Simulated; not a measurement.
# B4COBr6, a composed functional: a self-consistent calculation at fixed positions

Program: an electronic-structure code (development build), plane waves with its own PAW datasets. The cell is a known structure type with other elements put in, at an estimated volume. It was generated, and needn't be a real material.

## Input

Lengths are in Å, energies in eV and positions fractional. Keys for the starting density, mixing and convergence are left out.

```yaml
crystal:
  lattice:
    - [5.783643, 3.33919, 2.623305]
    - [-5.783643, 3.33919, 2.623305]
    - [0.0, -6.67838, 2.623305]
  atoms:
    - { symbol: B, position: [0.3011, 0.301, 0.3011] }
    - { symbol: B, position: [0.3183, 0.3183, 0.0671] }
    - { symbol: B, position: [0.0671, 0.3183, 0.3183] }
    - { symbol: B, position: [0.3183, 0.0671, 0.3183] }
    - { symbol: C, position: [0.5047, 0.5046, 0.5047] }
    - { symbol: O, position: [0.6484, 0.6483, 0.6484] }
    - { symbol: Br, position: [0.11823, 0.11824, 0.79823] }
    - { symbol: Br, position: [0.79823, 0.11823, 0.11824] }
    - { symbol: Br, position: [0.11824, 0.79823, 0.11823] }
    - { symbol: Br, position: [0.5373, 0.5373, 0.0806] }
    - { symbol: Br, position: [0.0806, 0.5373, 0.5373] }
    - { symbol: Br, position: [0.5373, 0.0806, 0.5373] }
kpoints:
  mp_grid: { grid: [3, 3, 3], shift: [0.0, 0.0, 0.0] }
magnetization:
  spin_polarized: false
scf:
  occupations: { method: fermi_dirac, width: 0.0116 }
  lower_state_search: "off"
hamiltonian:
  pseudopotentials: { kind: paw }
  xc:
    exchange: { pbe: { weight: 1.0, kappa: 0.481, mu: 0.1356 } }
    correlation: pbesol
basis:
  ecutwfc: 420
```

## Result

- Free energy: -17859.9825 eV per cell, -1488.3319 eV per atom (its zero depends on the PAW datasets)
- Energy extrapolated to zero smearing: -17859.9825 eV per cell
- Valence electrons: 64
- k-points at the start of the run: 10
- Spin: not polarised

Electrons near each atom are the smooth valence density's integral over a sphere (radii in Å: B 1.15, C 1.06, O 0.95, Br 1.40). The spheres may overlap, only waves up to 11 Å⁻¹ are summed, and the values aren't ionic charges.

| Atom | Electrons |
|---|---|
| B 1 | 3.48 |
| B 2 | 3.29 |
| B 3 | 3.29 |
| B 4 | 3.29 |
| C 5 | 4.94 |
| O 6 | 5.98 |
| Br 7 | 6.28 |
| Br 8 | 6.28 |
| Br 9 | 6.28 |
| Br 10 | 6.28 |
| Br 11 | 6.28 |
| Br 12 | 6.28 |

Long-wave Fourier components of the smooth valence density, as its integral over the cell times exp(-iG·r), in electrons:

| h k l | d, Å | Re | Im |
|---|---|---|---|
| 0 0 1 | 6.189 | -3.29 | -5.64 |
| 1 0 0 | 6.189 | -3.29 | -5.64 |
| 0 1 0 | 6.189 | -3.29 | -5.65 |
| 1 0 -1 | 5.784 | 9.29 | 0.00 |
| 0 1 -1 | 5.784 | 9.29 | 0.01 |
| 1 -1 0 | 5.784 | 9.29 | -0.01 |
| 1 -1 -1 | 4.226 | 6.17 | -4.07 |
| 1 1 -1 | 4.226 | 6.17 | 4.07 |
| 1 -1 1 | 4.226 | 6.17 | 4.08 |
| 0 1 1 | 3.663 | 0.86 | -1.07 |
| 1 1 0 | 3.663 | 0.86 | -1.07 |
| 1 0 1 | 3.663 | 0.86 | -1.07 |
| 1 0 -2 | 3.412 | -13.5 | -2.02 |
| 2 0 -1 | 3.412 | -13.5 | 2.02 |

This state isn't known to be the ground state.
